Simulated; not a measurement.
# Co2P2, PBE: a self-consistent calculation at fixed positions

Program: an electronic-structure code (development build), plane waves with its own PAW datasets. The cell is a known structure type with other elements put in, at an estimated volume. It was generated, and needn't be a real material.

## Input

Lengths are in Å, energies in eV and positions fractional. Keys for the starting density, mixing and convergence are left out.

```yaml
crystal:
  lattice:
    - [4.91534744, 2.45767372, 2.45767372]
    - [2.45767372, 4.91534744, 2.45767372]
    - [2.45767372, 2.45767372, 4.91534744]
  atoms:
    - { symbol: Co, position: [0.0, 0.0, 0.0], spin: 4.0 }
    - { symbol: Co, position: [0.5, 0.5, 0.5], spin: 4.0 }
    - { symbol: P, position: [0.25, 0.25, 0.25] }
    - { symbol: P, position: [0.75, 0.75, 0.75] }
kpoints:
  mp_grid: { grid: [6, 6, 6], shift: [0.5, 0.5, 0.5] }
magnetization:
  spin_polarized: true
scf:
  occupations: { method: fermi_dirac, width: 0.0961 }
hamiltonian:
  pseudopotentials: { kind: paw }
  xc: pbe
basis:
  ecutwfc: 420
```

## Result

- Free energy: -11763.1767 eV per cell, -2940.7942 eV per atom (its zero depends on the PAW datasets)
- Energy extrapolated to zero smearing: -11763.0859 eV per cell
- Valence electrons: 44
- k-points at the start of the run: 28
- Spin: collinear
- Total spin moment of the cell: about 1.6 μB

Electrons near each atom are the smooth valence density's integral over a sphere (radii in Å: Co 1.39, P 1.39). The spheres may overlap, only waves up to 11 Å⁻¹ are summed, and the values aren't ionic charges. The spin moments are the program's own, from other spheres that don't overlap.

| Atom | Electrons | Spin moment, μB |
|---|---|---|
| Co 1 | 16.56 | 0.76 |
| Co 2 | 16.56 | 0.76 |
| P 3 | 4.57 | 0.01 |
| P 4 | 4.57 | 0.01 |

Long-wave Fourier components of the smooth valence density, as its integral over the cell times exp(-iG·r), in electrons:

| h k l | d, Å | Re | Im |
|---|---|---|---|
| 1 0 1 | 2.838 | 21.4 | 0.00 |
| 1 1 0 | 2.838 | 21.4 | 0.00 |
| 0 1 1 | 2.838 | 21.4 | 0.00 |
| 2 2 2 | 2.838 | 21.4 | 0.00 |
| 1 1 2 | 2.458 | 24.2 | 0.00 |
| 2 1 1 | 2.458 | 24.2 | 0.00 |
| 1 2 1 | 2.458 | 24.2 | 0.00 |
| 0 1 -1 | 1.738 | 16.8 | 0.00 |
| 1 0 -1 | 1.738 | 16.8 | 0.00 |
| 2 3 3 | 1.738 | 16.8 | 0.00 |
| 3 2 3 | 1.738 | 16.8 | 0.00 |
| 1 -1 0 | 1.738 | 16.8 | 0.00 |
| 3 3 2 | 1.738 | 16.8 | 0.00 |
| 0 0 2 | 1.482 | 14.4 | 0.00 |

This state isn't known to be the ground state.
